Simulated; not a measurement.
# RbP6Bi, a composed functional: a self-consistent calculation at fixed positions

Program: an electronic-structure code (development build), plane waves with its own PAW datasets. The cell is a known structure type with other elements put in, at an estimated volume. It was generated, and needn't be a real material.

## Input

Lengths are in Å, energies in eV and positions fractional. Keys for the starting density, mixing and convergence are left out.

```yaml
crystal:
  lattice:
    - [4.258227, 2.458484, 2.961965]
    - [-4.258227, 2.458484, 2.961965]
    - [0.0, -4.91698, 2.961965]
  atoms:
    - { symbol: Rb, position: [0.5, 0.5, 0.5] }
    - { symbol: P, position: [0.716, 0.789, 0.103] }
    - { symbol: P, position: [0.103, 0.716, 0.789] }
    - { symbol: P, position: [0.789, 0.103, 0.716] }
    - { symbol: P, position: [0.284, 0.211, 0.897] }
    - { symbol: P, position: [0.897, 0.284, 0.211] }
    - { symbol: P, position: [0.211, 0.897, 0.284] }
    - { symbol: Bi, position: [0.0, 0.0, 0.0] }
kpoints:
  mp_grid: { grid: [3, 3, 3], shift: [0.0, 0.0, 0.0] }
magnetization:
  spin_polarized: false
scf:
  occupations: { method: fermi_dirac }
  lower_state_search: "off"
hamiltonian:
  pseudopotentials: { kind: paw }
  xc: { exchange: { pbe: 0.1, b88: 0.9 }, correlation: lda }
total_charge: 2
basis:
  ecutwfc: 420
```

## Result

- Free energy: -20488.3744 eV per cell, -2561.0468 eV per atom (its zero depends on the PAW datasets)
- Energy extrapolated to zero smearing: -20488.2526 eV per cell
- Valence electrons: 52
- k-points at the start of the run: 6
- Spin: not polarised

Electrons near each atom are the smooth valence density's integral over a sphere (radii in Å: Rb 1.40, P 1.39, Bi 1.40). The spheres may overlap, only waves up to 11 Å⁻¹ are summed, and the values aren't ionic charges.

| Atom | Electrons |
|---|---|
| Rb 1 | 7.46 |
| P 2 | 4.52 |
| P 3 | 4.52 |
| P 4 | 4.52 |
| P 5 | 4.52 |
| P 6 | 4.52 |
| P 7 | 4.52 |
| Bi 8 | 14.82 |

Long-wave Fourier components of the smooth valence density, as its integral over the cell times exp(-iG·r), in electrons:

| h k l | d, Å | Re | Im |
|---|---|---|---|
| 0 0 1 | 5.675 | 11.3 | 0.00 |
| 0 1 0 | 5.675 | 11.3 | 0.00 |
| 1 0 0 | 5.675 | 11.3 | 0.00 |
| 0 1 -1 | 4.258 | 14.8 | 0.00 |
| 1 0 -1 | 4.258 | 14.8 | 0.00 |
| 1 -1 0 | 4.258 | 14.8 | 0.00 |
| 0 1 1 | 3.806 | 16.1 | 0.00 |
| 1 0 1 | 3.806 | 16.1 | 0.00 |
| 1 1 0 | 3.806 | 16.1 | 0.00 |
| 1 1 -1 | 3.406 | 6.52 | 0.00 |
| 1 -1 1 | 3.406 | 6.52 | 0.00 |
| 1 -1 -1 | 3.406 | 6.52 | 0.00 |
| 1 1 1 | 2.962 | -3.90 | 0.00 |
| 0 0 2 | 2.838 | 6.57 | 0.00 |

This state isn't known to be the ground state.
